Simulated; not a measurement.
# AlLi6Cs2, PBEsol: a self-consistent calculation at fixed positions

Program: an electronic-structure code (development build), plane waves with its own PAW datasets. The cell is a known structure type with other elements put in, at an estimated volume. It was generated, and needn't be a real material.

## Input

Lengths are in Å, energies in eV and positions fractional. Keys for the starting density, mixing and convergence are left out.

```yaml
crystal:
  lattice:
    - [0.0, 4.492995, 4.492995]
    - [4.492995, 0.0, 4.492995]
    - [4.492995, 4.492995, 0.0]
  atoms:
    - { symbol: Al, position: [0.0, 0.0, 0.0] }
    - { symbol: Li, position: [0.76322, 0.23678, 0.23678] }
    - { symbol: Li, position: [0.23678, 0.76322, 0.23678] }
    - { symbol: Li, position: [0.23678, 0.76322, 0.76322] }
    - { symbol: Li, position: [0.76322, 0.23678, 0.76322] }
    - { symbol: Li, position: [0.23678, 0.23678, 0.76322] }
    - { symbol: Li, position: [0.76322, 0.76322, 0.23678] }
    - { symbol: Cs, position: [0.25, 0.25, 0.25] }
    - { symbol: Cs, position: [0.75, 0.75, 0.75] }
kpoints:
  mp_grid: { grid: [4, 4, 4], shift: [0.0, 0.0, 0.0] }
magnetization:
  spin_polarized: false
scf:
  occupations: { method: fermi_dirac, width: 0.0295 }
  lower_state_search: "off"
hamiltonian:
  pseudopotentials: { kind: paw }
  xc: pbesol
basis:
  ecutwfc: 420
```

## Result

- Free energy: -12907.8058 eV per cell, -1434.2006 eV per atom (its zero depends on the PAW datasets)
- Energy extrapolated to zero smearing: -12907.8025 eV per cell
- Valence electrons: 39
- k-points at the start of the run: 8
- Spin: not polarised

Electrons near each atom are the smooth valence density's integral over a sphere (radii in Å: Al 1.40, Li 1.40, Cs 1.40). The spheres may overlap, only waves up to 11 Å⁻¹ are summed, and the values aren't ionic charges.

| Atom | Electrons |
|---|---|
| Al 1 | 2.59 |
| Li 2 | 2.89 |
| Li 3 | 2.89 |
| Li 4 | 2.89 |
| Li 5 | 2.89 |
| Li 6 | 2.89 |
| Li 7 | 2.89 |
| Cs 8 | 6.75 |
| Cs 9 | 6.75 |

Long-wave Fourier components of the smooth valence density, as its integral over the cell times exp(-iG·r), in electrons:

| h k l | d, Å | Re | Im |
|---|---|---|---|
| 0 0 1 | 5.188 | 3.26 | 0.00 |
| 0 1 0 | 5.188 | 3.26 | 0.00 |
| 1 0 0 | 5.188 | 3.26 | 0.00 |
| 1 1 1 | 5.188 | 3.26 | 0.00 |
| 0 1 1 | 4.493 | -4.05 | 0.00 |
| 1 0 1 | 4.493 | -4.05 | 0.00 |
| 1 1 0 | 4.493 | -4.05 | 0.00 |
| 1 1 2 | 3.177 | 3.78 | 0.00 |
| 1 2 1 | 3.177 | 3.78 | 0.00 |
| 1 -1 0 | 3.177 | 3.78 | 0.00 |
| 2 1 1 | 3.177 | 3.78 | 0.00 |
| 0 1 -1 | 3.177 | 3.78 | 0.00 |
| 1 0 -1 | 3.177 | 3.78 | 0.00 |
| 0 1 2 | 2.709 | -0.20 | 0.00 |

This state isn't known to be the ground state.
